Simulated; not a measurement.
# Se3INa4K4, a composed functional: a self-consistent calculation at fixed positions

Program: an electronic-structure code (development build), plane waves with its own PAW datasets. The cell is a crystal's, with a point defect. It was generated, and needn't be a real material.

## Input

Lengths are in Å, energies in eV and positions fractional. Keys for the starting density, mixing and convergence are left out.

```yaml
crystal:
  lattice:
    - [8.006218, 0.192716, -0.081569]
    - [0.115133, 4.92536, 0.006953]
    - [-0.087518, 0.012486, 8.422281]
  atoms:
    - { symbol: Se, position: [0.22486, 0.262828, 0.385539] }
    - { symbol: I, position: [0.279849, 0.721778, 0.902085] }
    - { symbol: Se, position: [0.725221, 0.258748, 0.109339] }
    - { symbol: Se, position: [0.763301, 0.743069, 0.614204] }
    - { symbol: Na, position: [0.337225, 0.273034, 0.067598] }
    - { symbol: Na, position: [0.146993, 0.750201, 0.558285] }
    - { symbol: Na, position: [0.861006, 0.252612, 0.431835] }
    - { symbol: Na, position: [0.632628, 0.766385, 0.923977] }
    - { symbol: K, position: [0.491575, 0.241479, 0.681522] }
    - { symbol: K, position: [0.013104, 0.768424, 0.194645] }
    - { symbol: K, position: [0.994264, 0.259954, 0.812526] }
    - { symbol: K, position: [0.509525, 0.775782, 0.315941] }
kpoints:
  mp_grid: { grid: [3, 4, 2], shift: [0.0, 0.0, 0.0] }
magnetization:
  spin_polarized: false
scf:
  occupations: { method: fermi_dirac, width: 0.1412 }
  lower_state_search: "off"
hamiltonian:
  pseudopotentials: { kind: paw }
  xc: { exchange: { rpw86: 0.3, slater: 0.7 }, correlation: pbe }
basis:
  ecutwfc: 420
```

## Result

- Free energy: -35431.0986 eV per cell, -2952.5916 eV per atom (its zero depends on the PAW datasets)
- Energy extrapolated to zero smearing: -35431.0059 eV per cell
- Valence electrons: 137
- k-points at the start of the run: 14
- Spin: not polarised

Electrons near each atom are the smooth valence density's integral over a sphere (radii in Å: Se 1.40, I 1.40, Na 1.40, K 1.40). The spheres may overlap, only waves up to 11 Å⁻¹ are summed, and the values aren't ionic charges.

| Atom | Electrons |
|---|---|
| Se 1 | 14.97 |
| I 2 | 15.19 |
| Se 3 | 14.93 |
| Se 4 | 14.96 |
| Na 5 | 8.44 |
| Na 6 | 8.32 |
| Na 7 | 8.31 |
| Na 8 | 8.36 |
| K 9 | 7.86 |
| K 10 | 7.84 |
| K 11 | 7.85 |
| K 12 | 7.85 |

Long-wave Fourier components of the smooth valence density, as its integral over the cell times exp(-iG·r), in electrons:

| h k l | d, Å | Re | Im |
|---|---|---|---|
| 0 0 1 | 8.421 | 0.49 | -0.93 |
| 1 0 0 | 7.998 | -1.19 | -1.67 |
| 1 0 -1 | 5.860 | -10.7 | 0.65 |
| 1 0 1 | 5.740 | -15.4 | -3.45 |
| 0 1 0 | 4.921 | -3.51 | -0.47 |
| 1 1 0 | 4.283 | -1.56 | 0.64 |
| 0 1 1 | 4.255 | -23.4 | -1.79 |
| 0 1 -1 | 4.242 | 19.7 | 0.98 |
| 0 0 2 | 4.210 | 12.0 | 0.61 |
| 1 -1 0 | 4.105 | 0.11 | 5.98 |
| 2 0 0 | 3.999 | -31.3 | -2.51 |
| 1 1 -1 | 3.830 | 18.4 | 3.67 |
| 1 1 1 | 3.805 | 19.4 | -0.73 |
| 1 0 -2 | 3.758 | -30.3 | -3.58 |

This state isn't known to be the ground state.
